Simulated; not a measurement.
# ZnAl15N16, r2SCAN: a self-consistent calculation at fixed positions

Program: an electronic-structure code (development build), plane waves with its own PAW datasets. The cell is a crystal's, with a point defect. It was generated, and needn't be a real material.

## Input

Lengths are in Å, energies in eV and positions fractional. Keys for the starting density, mixing and convergence are left out.

```yaml
crystal:
  lattice:
    - [-4.35277721, 4.35277721, 4.35277721]
    - [4.35277721, -4.35277721, 4.35277721]
    - [4.35277721, 4.35277721, -4.35277721]
  atoms:
    - { symbol: Zn, position: [0.0, 0.0, 0.0] }
    - { symbol: Al, position: [0.0, 0.25, 0.75] }
    - { symbol: Al, position: [0.0, 0.5, 0.5] }
    - { symbol: Al, position: [0.0, 0.75, 0.25] }
    - { symbol: Al, position: [0.25, 0.0, 0.75] }
    - { symbol: Al, position: [0.25, 0.25, 0.5] }
    - { symbol: Al, position: [0.25, 0.5, 0.25] }
    - { symbol: Al, position: [0.25, 0.75, 0.0] }
    - { symbol: Al, position: [0.5, 0.0, 0.5] }
    - { symbol: Al, position: [0.5, 0.25, 0.25] }
    - { symbol: Al, position: [0.5, 0.5, 0.0] }
    - { symbol: Al, position: [0.5, 0.75, 0.75] }
    - { symbol: Al, position: [0.75, 0.0, 0.25] }
    - { symbol: Al, position: [0.75, 0.25, 0.0] }
    - { symbol: Al, position: [0.75, 0.5, 0.75] }
    - { symbol: Al, position: [0.75, 0.75, 0.5] }
    - { symbol: "N", position: [0.25, 0.25, 0.25], spin: 0.25 }
    - { symbol: "N", position: [0.25, 0.5, 0.0] }
    - { symbol: "N", position: [0.25, 0.75, 0.75] }
    - { symbol: "N", position: [0.25, 0.0, 0.5] }
    - { symbol: "N", position: [0.5, 0.25, 0.0] }
    - { symbol: "N", position: [0.5, 0.5, 0.75] }
    - { symbol: "N", position: [0.5, 0.75, 0.5] }
    - { symbol: "N", position: [0.5, 0.0, 0.25] }
    - { symbol: "N", position: [0.75, 0.25, 0.75] }
    - { symbol: "N", position: [0.75, 0.5, 0.5] }
    - { symbol: "N", position: [0.75, 0.75, 0.25] }
    - { symbol: "N", position: [0.75, 0.0, 0.0], spin: 0.25 }
    - { symbol: "N", position: [0.0, 0.25, 0.5] }
    - { symbol: "N", position: [0.0, 0.5, 0.25] }
    - { symbol: "N", position: [0.0, 0.75, 0.0], spin: 0.25 }
    - { symbol: "N", position: [0.0, 0.0, 0.75], spin: 0.25 }
kpoints:
  mp_grid: { grid: [3, 3, 3], shift: [0.5, 0.5, 0.5] }
magnetization:
  spin_polarized: true
scf:
  occupations: { method: fermi_dirac }
hamiltonian:
  pseudopotentials: { kind: paw }
  xc: r2scan
basis:
  ecutwfc: 500
```

## Result

- Free energy: -17635.0445 eV per cell, -551.0951 eV per atom (its zero depends on the PAW datasets)
- Energy extrapolated to zero smearing: -17634.9340 eV per cell
- Valence electrons: 137
- k-points at the start of the run: 4
- Spin: collinear, with every site's spin moment under 0.01 μB

Electrons near each atom are the smooth valence density's integral over a sphere (radii in Å: Zn 1.40, Al 1.40, N 1.02). The spheres may overlap, only waves up to 11 Å⁻¹ are summed, and the values aren't ionic charges.

| Atom | Electrons |
|---|---|
| Zn 1 | 12.64 |
| Al 2 | 3.50 |
| Al 3 | 3.51 |
| Al 4 | 3.50 |
| Al 5 | 3.50 |
| Al 6 | 3.50 |
| Al 7 | 3.50 |
| Al 8 | 3.50 |
| Al 9 | 3.51 |
| Al 10 | 3.50 |
| Al 11 | 3.51 |
| Al 12 | 3.50 |
| Al 13 | 3.50 |
| Al 14 | 3.50 |
| Al 15 | 3.50 |
| Al 16 | 3.50 |
| N 17 | 5.17 |
| N 18 | 5.22 |
| N 19 | 5.22 |
| N 20 | 5.22 |
| N 21 | 5.22 |
| N 22 | 5.22 |
| N 23 | 5.22 |
| N 24 | 5.22 |
| N 25 | 5.22 |
| N 26 | 5.22 |
| N 27 | 5.22 |
| N 28 | 5.17 |
| N 29 | 5.22 |
| N 30 | 5.22 |
| N 31 | 5.17 |
| N 32 | 5.17 |

Long-wave Fourier components of the smooth valence density, as its integral over the cell times exp(-iG·r), in electrons:

| h k l | d, Å | Re | Im |
|---|---|---|---|
| 0 0 1 | 6.156 | 8.82 | 0.00 |
| 0 1 0 | 6.156 | 8.82 | 0.00 |
| 0 1 -1 | 6.156 | 8.82 | 0.00 |
| 1 0 0 | 6.156 | 8.82 | 0.00 |
| 1 0 -1 | 6.156 | 8.82 | 0.00 |
| 1 -1 0 | 6.156 | 8.82 | 0.00 |
| 1 1 -1 | 4.353 | 8.54 | 0.00 |
| 1 -1 1 | 4.353 | 8.54 | 0.00 |
| 1 -1 -1 | 4.353 | 8.54 | 0.00 |
| 0 1 1 | 3.554 | 8.27 | -0.02 |
| 0 1 -2 | 3.554 | 8.27 | -0.02 |
| 0 2 -1 | 3.554 | 8.27 | 0.02 |
| 1 0 1 | 3.554 | 8.27 | -0.02 |
| 1 0 -2 | 3.554 | 8.27 | -0.02 |

This state isn't known to be the ground state.
